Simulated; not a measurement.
# Sr2TiO2Cl2, r2SCAN +U: a self-consistent calculation at fixed positions

Program: an electronic-structure code (development build), plane waves with its own PAW datasets. The cell is a known structure type with other elements put in, at an estimated volume. It was generated, and needn't be a real material.

## Input

Lengths are in Å, energies in eV and positions fractional. Keys for the starting density, mixing and convergence are left out.

```yaml
crystal:
  lattice:
    - [0.0, 4.00760483, 0.0]
    - [4.00760483, 0.0, 0.0]
    - [2.00380292, 2.00380292, -7.87305451]
  atoms:
    - { symbol: Sr, position: [0.3922, 0.3922, 0.2156] }
    - { symbol: Sr, position: [0.6078, 0.6078, 0.7844] }
    - { symbol: Ti, position: [0.0, 0.0, 0.0], spin: 1.0 }
    - { symbol: O, position: [0.5, 0.0, 0.0] }
    - { symbol: O, position: [0.0, 0.5, 0.0] }
    - { symbol: Cl, position: [0.1832, 0.1832, 0.6336] }
    - { symbol: Cl, position: [0.8168, 0.8168, 0.3664] }
kpoints:
  mp_grid: { grid: [5, 5, 3], shift: [0.5, 0.5, 0.5] }
magnetization:
  spin_polarized: true
scf:
  occupations: { method: fermi_dirac, width: 0.0748 }
  lower_state_search: "off"
hamiltonian:
  pseudopotentials: { kind: paw }
  xc: r2scan
  hubbard:
    projectors: all-electron-ortho-atomic
    sites: [{ species: Ti, l: d, u: 6.39, j: 0.76 }]
basis:
  ecutwfc: 500
```

## Result

- Free energy: -12930.2258 eV per cell, -1847.1751 eV per atom (its zero depends on the PAW datasets)
- Energy extrapolated to zero smearing: -12930.2258 eV per cell
- Valence electrons: 58
- k-points at the start of the run: 24
- Spin: collinear
- Total spin moment of the cell: about 2.0 μB

Electrons near each atom are the smooth valence density's integral over a sphere (radii in Å: Sr 1.40, Ti 1.40, O 0.95, Cl 1.28). The spheres may overlap, only waves up to 11 Å⁻¹ are summed, and the values aren't ionic charges. The spin moments are the program's own, from other spheres that don't overlap.

| Atom | Electrons | Spin moment, μB |
|---|---|---|
| Sr 1 | 8.06 | 0.01 |
| Sr 2 | 8.06 | 0.01 |
| Ti 3 | 11.56 | 1.24 |
| O 4 | 5.82 | 0.03 |
| O 5 | 5.82 | 0.03 |
| Cl 6 | 6.28 | 0.01 |
| Cl 7 | 6.28 | 0.01 |

Eigenvalues of the Hubbard occupation matrices (spin up; spin down):

- Ti 3 3d: 0.07 0.09 0.19 0.98 0.98; 0.04 0.04 0.07 0.08 0.18

Long-wave Fourier components of the smooth valence density, as its integral over the cell times exp(-iG·r), in electrons:

| h k l | d, Å | Re | Im |
|---|---|---|---|
| 0 0 1 | 7.873 | 17.9 | 0.00 |
| 0 0 2 | 3.937 | 7.36 | 0.00 |
| 0 1 0 | 3.884 | 3.19 | 0.00 |
| 1 0 0 | 3.884 | 3.19 | 0.00 |
| 0 1 1 | 3.884 | 3.19 | 0.00 |
| 1 0 1 | 3.884 | 3.19 | 0.00 |
| 0 1 2 | 3.185 | 4.79 | 0.00 |
| 0 1 -1 | 3.185 | 4.79 | 0.00 |
| 1 0 2 | 3.185 | 4.79 | 0.00 |
| 1 0 -1 | 3.185 | 4.79 | 0.00 |
| 1 1 1 | 2.834 | 13.3 | 0.00 |
| 1 -1 0 | 2.834 | 13.3 | 0.00 |
| 1 1 0 | 2.666 | -3.96 | 0.00 |
| 1 1 2 | 2.666 | -3.96 | 0.00 |

This state isn't known to be the ground state.
